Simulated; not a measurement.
# Cd4Ru4F16, r2SCAN: a self-consistent calculation at fixed positions

Program: an electronic-structure code (development build), plane waves with its own PAW datasets. The cell is a known structure type with other elements put in, at an estimated volume. It was generated, and needn't be a real material.

## Input

Lengths are in Å, energies in eV and positions fractional. Keys for the starting density, mixing and convergence are left out.

```yaml
crystal:
  lattice:
    - [5.983388, -6.949521, 0.0]
    - [1.994463, -6.949521, -5.570166]
    - [3.988925, 0.0, -5.570166]
  atoms:
    - { symbol: Cd, position: [0.30501, 0.40337, 0.8408] }
    - { symbol: Cd, position: [0.80501, 0.90337, 0.3408] }
    - { symbol: Cd, position: [0.20082, 0.0908, 0.65337] }
    - { symbol: Cd, position: [0.70082, 0.5908, 0.15337] }
    - { symbol: Ru, position: [0.15367, 0.02201, 0.25849] }
    - { symbol: Ru, position: [0.65367, 0.52201, 0.75849] }
    - { symbol: Ru, position: [0.31583, 0.50849, 0.27201] }
    - { symbol: Ru, position: [0.81583, 0.00849, 0.77201] }
    - { symbol: F, position: [0.1077, 0.2883, 0.1943] }
    - { symbol: F, position: [0.6077, 0.7883, 0.6943] }
    - { symbol: F, position: [0.1597, 0.4443, 0.5383] }
    - { symbol: F, position: [0.6597, 0.9443, 0.0383] }
    - { symbol: F, position: [0.3282, 0.006, 0.0047] }
    - { symbol: F, position: [0.8282, 0.506, 0.5047] }
    - { symbol: F, position: [0.4111, 0.2547, 0.256] }
    - { symbol: F, position: [0.9111, 0.7547, 0.756] }
    - { symbol: F, position: [0.1909, 0.7605, 0.3334] }
    - { symbol: F, position: [0.6909, 0.2605, 0.8334] }
    - { symbol: F, position: [0.4652, 0.5834, 0.0105] }
    - { symbol: F, position: [0.9652, 0.0834, 0.5105] }
    - { symbol: F, position: [0.39725, 0.76235, 0.52295] }
    - { symbol: F, position: [0.89725, 0.26235, 0.02295] }
    - { symbol: F, position: [0.06745, 0.77295, 0.01235] }
    - { symbol: F, position: [0.56745, 0.27295, 0.51235] }
kpoints:
  mp_grid: { grid: [3, 4, 4], shift: [0.5, 0.0, 0.0] }
magnetization:
  spin_polarized: false
scf:
  occupations: { method: fermi_dirac }
hamiltonian:
  pseudopotentials: { kind: paw }
  xc: r2scan
total_charge: -1
basis:
  ecutwfc: 500
```

## Result

- Free energy: -69572.4330 eV per cell, -2898.8514 eV per atom (its zero depends on the PAW datasets)
- Energy extrapolated to zero smearing: -69572.2426 eV per cell
- Valence electrons: 257
- k-points at the start of the run: 26
- Spin: not polarised

Electrons near each atom are the smooth valence density's integral over a sphere (radii in Å: Cd 1.40, Ru 1.40, F 0.96). The spheres may overlap, only waves up to 11 Å⁻¹ are summed, and the values aren't ionic charges.

| Atom | Electrons |
|---|---|
| Cd 1 | 18.45 |
| Cd 2 | 18.45 |
| Cd 3 | 18.45 |
| Cd 4 | 18.45 |
| Ru 5 | 16.16 |
| Ru 6 | 16.16 |
| Ru 7 | 16.16 |
| Ru 8 | 16.16 |
| F 9 | 6.78 |
| F 10 | 6.78 |
| F 11 | 6.78 |
| F 12 | 6.78 |
| F 13 | 6.79 |
| F 14 | 6.79 |
| F 15 | 6.79 |
| F 16 | 6.79 |
| F 17 | 6.87 |
| F 18 | 6.87 |
| F 19 | 6.87 |
| F 20 | 6.87 |
| F 21 | 6.79 |
| F 22 | 6.79 |
| F 23 | 6.79 |
| F 24 | 6.79 |

Long-wave Fourier components of the smooth valence density, as its integral over the cell times exp(-iG·r), in electrons:

| h k l | d, Å | Re | Im |
|---|---|---|---|
| 1 1 0 | 6.949 | 11.9 | 0.00 |
| 1 2 1 | 4.346 | 0.00 | 15.0 |
| 1 0 -1 | 4.346 | 0.00 | 15.0 |
| 2 1 1 | 3.834 | -24.1 | 0.00 |
| 1 0 1 | 3.834 | -24.1 | 0.00 |
| 2 2 0 | 3.475 | -72.3 | 0.00 |
| 2 2 2 | 3.158 | 55.9 | -4.57 |
| 2 0 0 | 3.158 | -55.9 | -4.57 |
| 1 1 2 | 3.158 | -55.9 | 4.57 |
| 1 -1 0 | 3.158 | 55.9 | 4.57 |
| 3 2 1 | 3.023 | -24.5 | 0.00 |
| 0 1 -1 | 3.023 | -24.5 | 0.00 |
| 2 3 1 | 2.948 | -65.0 | 17.6 |
| 2 1 -1 | 2.948 | 65.0 | 17.6 |

This state isn't known to be the ground state.
